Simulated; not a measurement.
# NCH, BLYP: a self-consistent calculation at fixed positions

Program: an electronic-structure code (development build), plane waves with its own PAW datasets. The system is an isolated atom, molecule or cluster in a periodic box.

## Input

Lengths are in Å, energies in eV and positions fractional. Keys for the starting density, mixing and convergence are left out.

```yaml
crystal:
  lattice:
    - [11.863313, 0.0, 0.0]
    - [0.0, 11.727588, 0.0]
    - [0.0, 0.0, 13.958054]
  atoms:
    - { symbol: "N", position: [0.51000144, 0.495669371, 0.416462526] }
    - { symbol: C, position: [0.502229616, 0.500426938, 0.50080641] }
    - { symbol: H, position: [0.48999856, 0.504330629, 0.583537474] }
kpoints:
  mp_grid: { grid: [1, 1, 1], shift: [0.0, 0.0, 0.0] }
magnetization:
  spin_polarized: false
scf:
  occupations: { method: fermi_dirac, width: 0.023 }
  lower_state_search: "off"
hamiltonian:
  pseudopotentials: { kind: paw }
  xc: blyp
basis:
  ecutwfc: 420
```

## Result

- Free energy: -652.0627 eV per cell, -217.3542 eV per atom (its zero depends on the PAW datasets)
- Energy extrapolated to zero smearing: -652.0627 eV per cell
- Valence electrons: 10
- k-points at the start of the run: 1
- Spin: not polarised

Electrons near each atom are the smooth valence density's integral over a sphere (radii in Å: N 1.02, C 1.06, H 0.66). The spheres may overlap, only waves up to 11 Å⁻¹ are summed, and the values aren't ionic charges.

| Atom | Electrons |
|---|---|
| N 1 | 5.14 |
| C 2 | 4.60 |
| H 3 | 0.73 |

Long-wave Fourier components of the smooth valence density, as its integral over the cell times exp(-iG·r), in electrons:

| h k l | d, Å | Re | Im |
|---|---|---|---|
| 0 0 1 | 13.958 | -8.95 | -2.20 |
| 1 0 0 | 11.863 | -9.65 | 0.33 |
| 0 1 0 | 11.728 | -9.65 | -0.11 |
| 1 0 1 | 9.040 | 8.82 | 1.84 |
| 1 0 -1 | 9.040 | 8.46 | -2.40 |
| 0 1 1 | 8.979 | 8.56 | 2.21 |
| 0 1 -1 | 8.979 | 8.72 | -2.03 |
| 1 1 0 | 8.340 | 9.33 | -0.21 |
| 1 -1 0 | 8.340 | 9.31 | -0.42 |
| 1 1 1 | 7.160 | -8.45 | -1.87 |
| 1 1 -1 | 7.160 | -8.25 | 2.24 |
| 1 -1 1 | 7.160 | -8.59 | -1.69 |
| 1 -1 -1 | 7.160 | -8.08 | 2.40 |
| 0 0 2 | 6.979 | 6.27 | 3.50 |

This state isn't known to be the ground state.
